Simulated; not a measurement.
# Ge3Au3Ag3, PBE: a self-consistent calculation at fixed positions

Program: an electronic-structure code (development build), plane waves with its own PAW datasets. The cell is a known structure type with other elements put in, at an estimated volume. It was generated, and needn't be a real material.

## Input

Lengths are in Å, energies in eV and positions fractional. Keys for the starting density, mixing and convergence are left out.

```yaml
crystal:
  lattice:
    - [6.795353, 0.0, 0.0]
    - [-3.397676, 5.88495, 0.0]
    - [0.0, 0.0, 3.987852]
  atoms:
    - { symbol: Ge, position: [0.0, 0.0, 0.0] }
    - { symbol: Au, position: [0.58159, 0.0, 0.0] }
    - { symbol: Au, position: [0.41841, 0.41841, 0.0] }
    - { symbol: Au, position: [0.0, 0.58159, 0.0] }
    - { symbol: Ge, position: [0.3333, 0.6667, 0.5] }
    - { symbol: Ge, position: [0.6667, 0.3333, 0.5] }
    - { symbol: Ag, position: [0.25011, 0.0, 0.5] }
    - { symbol: Ag, position: [0.74989, 0.74989, 0.5] }
    - { symbol: Ag, position: [0.0, 0.25011, 0.5] }
kpoints:
  mp_grid: { grid: [3, 3, 5], shift: [0.0, 0.0, 0.0] }
magnetization:
  spin_polarized: false
scf:
  occupations: { method: fermi_dirac }
  lower_state_search: "off"
hamiltonian:
  pseudopotentials: { kind: paw }
  xc: pbe
basis:
  ecutwfc: 420
```

## Result

- Free energy: -75102.9778 eV per cell, -8344.7753 eV per atom (its zero depends on the PAW datasets)
- Energy extrapolated to zero smearing: -75102.9266 eV per cell
- Valence electrons: 156
- k-points at the start of the run: 12
- Spin: not polarised

Electrons near each atom are the smooth valence density's integral over a sphere (radii in Å: Ge 1.40, Au 1.40, Ag 1.40). The spheres may overlap, only waves up to 11 Å⁻¹ are summed, and the values aren't ionic charges.

| Atom | Electrons |
|---|---|
| Ge 1 | 13.05 |
| Au 2 | 17.75 |
| Au 3 | 17.75 |
| Au 4 | 17.75 |
| Ge 5 | 12.91 |
| Ge 6 | 12.91 |
| Ag 7 | 18.24 |
| Ag 8 | 18.24 |
| Ag 9 | 18.24 |

Long-wave Fourier components of the smooth valence density, as its integral over the cell times exp(-iG·r), in electrons:

| h k l | d, Å | Re | Im |
|---|---|---|---|
| 1 0 0 | 5.885 | 4.53 | 0.00 |
| 0 1 0 | 5.885 | 4.53 | 0.00 |
| 1 -1 0 | 5.885 | 4.52 | 0.00 |
| 0 0 1 | 3.988 | -12.8 | 0.00 |
| 1 1 0 | 3.398 | 1.32 | -3.62 |
| 2 -1 0 | 3.398 | 1.32 | 3.62 |
| 1 -2 0 | 3.398 | 1.32 | -3.62 |
| 1 0 1 | 3.301 | -2.57 | 0.00 |
| 1 0 -1 | 3.301 | -2.57 | 0.00 |
| 0 1 1 | 3.301 | -2.57 | 0.00 |
| 0 1 -1 | 3.301 | -2.57 | 0.00 |
| 1 -1 1 | 3.301 | -2.55 | 0.00 |
| 1 -1 -1 | 3.301 | -2.55 | 0.00 |
| 2 0 0 | 2.942 | 11.0 | 0.00 |

This state isn't known to be the ground state.
